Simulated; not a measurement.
# AlTi, HSE06: a self-consistent calculation at fixed positions

Program: an electronic-structure code (development build), plane waves with its own PAW datasets. The cell is a known structure type with other elements put in, then strained and with its atoms displaced. It was generated, and needn't be a real material.

## Input

Lengths are in Å, energies in eV and positions fractional. Keys for the starting density, mixing and convergence are left out.

```yaml
crystal:
  lattice:
    - [3.182836, 0.025964, -0.037041]
    - [0.025964, 3.073672, -0.00306]
    - [-0.037041, -0.00306, 3.063301]
  atoms:
    - { symbol: Al, position: [0.005772, 0.007698, 0.989789] }
    - { symbol: Ti, position: [0.485767, 0.483697, 0.501261], spin: 1.0 }
kpoints:
  mp_grid: { grid: [6, 6, 6], shift: [0, 0, 0] }
magnetization:
  spin_polarized: true
scf:
  occupations: { method: methfessel_paxton, width: 0.1589 }
hamiltonian:
  pseudopotentials: { kind: paw }
  xc: hse06
basis:
  ecutwfc: 420
```

## Result

- Free energy: -3037.3691 eV per cell, -1518.6846 eV per atom (its zero depends on the PAW datasets)
- Energy extrapolated to zero smearing: -3037.3693 eV per cell
- Valence electrons: 15
- k-points at the start of the run: 112
- Spin: collinear
- Total spin moment of the cell: about -0.1 μB

Electrons near each atom are the smooth valence density's integral over a sphere (radii in Å: Al 1.40, Ti 1.40). The spheres may overlap, only waves up to 11 Å⁻¹ are summed, and the values aren't ionic charges. The spin moments are the program's own, from other spheres that don't overlap.

| Atom | Electrons | Spin moment, μB |
|---|---|---|
| Al 1 | 2.44 | 0.00 |
| Ti 2 | 11.06 | -0.08 |

Long-wave Fourier components of the smooth valence density, as its integral over the cell times exp(-iG·r), in electrons:

| h k l | d, Å | Re | Im |
|---|---|---|---|
| 1 0 0 | 3.182 | -6.94 | -0.73 |
| 0 1 0 | 3.073 | -6.79 | -0.81 |
| 0 0 1 | 3.063 | -6.82 | 0.10 |
| 1 0 -1 | 2.233 | 5.35 | 0.52 |
| 1 1 0 | 2.229 | 5.26 | 1.02 |
| 1 -1 0 | 2.192 | 5.24 | -0.07 |
| 1 0 1 | 2.181 | 5.18 | 0.42 |
| 0 1 -1 | 2.171 | 5.12 | 0.58 |
| 0 1 1 | 2.168 | 5.12 | 0.49 |
| 1 1 -1 | 1.818 | -4.26 | -0.79 |
| 1 -1 -1 | 1.796 | -4.30 | 0.03 |
| 1 1 1 | 1.787 | -4.21 | -0.73 |
| 1 -1 1 | 1.770 | -4.24 | 0.07 |
| 2 0 0 | 1.591 | 3.37 | 0.64 |

This state isn't known to be the ground state.
